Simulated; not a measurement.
# V2Rb2Br6, LDA: a self-consistent calculation at fixed positions

Program: an electronic-structure code (development build), plane waves with its own PAW datasets. The cell is a slab in vacuum. It was generated, and needn't be a real material.

## Input

Lengths are in Å, energies in eV and positions fractional. Keys for the starting density, mixing and convergence are left out.

```yaml
crystal:
  lattice:
    - [7.492092, 0.0, 0.0]
    - [-3.85332, 9.381779, 0.0]
    - [0.0, 0.0, 20.32853919]
  atoms:
    - { symbol: V, position: [0.947586, 0.871076, 0.45123175] }
    - { symbol: V, position: [0.831829, 0.635071, 0.56149927] }
    - { symbol: Rb, position: [0.458964, 0.890633, 0.58126972] }
    - { symbol: Rb, position: [0.152632, 0.317048, 0.53827167] }
    - { symbol: Br, position: [0.270845, 0.07237, 0.42592043] }
    - { symbol: Br, position: [0.089965, 0.652341, 0.46939289] }
    - { symbol: Br, position: [0.657354, 0.341021, 0.54183497] }
    - { symbol: Br, position: [0.563295, 0.647178, 0.46582631] }
    - { symbol: Br, position: [0.805178, 0.089918, 0.41813137] }
    - { symbol: Br, position: [0.935685, 0.912296, 0.58186863] }
  symmetry: { detect: false, time_reversal: true }
kpoints:
  mp_grid: { grid: [3, 2, 1], shift: [0.0, 0.0, 0.0] }
magnetization:
  spin_polarized: true
scf:
  occupations: { method: fermi_dirac, width: 0.0139 }
  lower_state_search: "off"
hamiltonian:
  pseudopotentials: { kind: paw }
  xc: lda
efield:
  axis: 3
  dipole_correction: true
basis:
  ecutwfc: 420
```

## Result

- Free energy: -28230.4527 eV per cell, -2823.0453 eV per atom (its zero depends on the PAW datasets)
- Energy extrapolated to zero smearing: -28230.4463 eV per cell
- Valence electrons: 86
- k-points at the start of the run: 4
- Spin: collinear
- Total spin moment of the cell: about 0.6 μB

Electrons near each atom are the smooth valence density's integral over a sphere (radii in Å: V 1.40, Rb 1.40, Br 1.40). The spheres may overlap, only waves up to 11 Å⁻¹ are summed, and the values aren't ionic charges. The spin moments are the program's own, from other spheres that don't overlap.

| Atom | Electrons | Spin moment, μB |
|---|---|---|
| V 1 | 11.64 | -2.28 |
| V 2 | 11.73 | 2.62 |
| Rb 3 | 7.41 | 0.00 |
| Rb 4 | 7.41 | 0.00 |
| Br 5 | 6.01 | 0.03 |
| Br 6 | 6.01 | -0.01 |
| Br 7 | 5.99 | -0.02 |
| Br 8 | 5.99 | -0.01 |
| Br 9 | 5.96 | 0.05 |
| Br 10 | 6.07 | 0.02 |

Long-wave Fourier components of the smooth valence density, as the integral over the cell of the density times exp(-iG·r), in electrons:

| h k l | d, Å | Re | Im |
|---|---|---|---|
| 0 0 1 | 20.328 | -78.6 | 2.95 |
| 0 0 2 | 10.164 | 58.9 | -4.89 |
| 0 1 0 | 9.382 | 9.02 | 17.5 |
| 0 1 1 | 8.518 | -9.27 | -21.5 |
| 0 1 -1 | 8.518 | -3.99 | -10.9 |
| 1 -1 0 | 6.985 | 14.9 | -12.5 |
| 1 0 0 | 6.930 | 16.7 | 12.4 |
| 0 1 2 | 6.894 | 3.97 | 22.2 |
| 0 1 -2 | 6.894 | -2.80 | 2.80 |
| 0 0 3 | 6.776 | -33.1 | 5.23 |
| 1 -1 1 | 6.606 | -11.9 | 9.89 |
| 1 -1 -1 | 6.606 | -16.1 | 13.7 |
| 1 0 1 | 6.560 | -18.5 | -13.2 |
| 1 0 -1 | 6.560 | -12.8 | -9.05 |

This state isn't known to be the ground state.
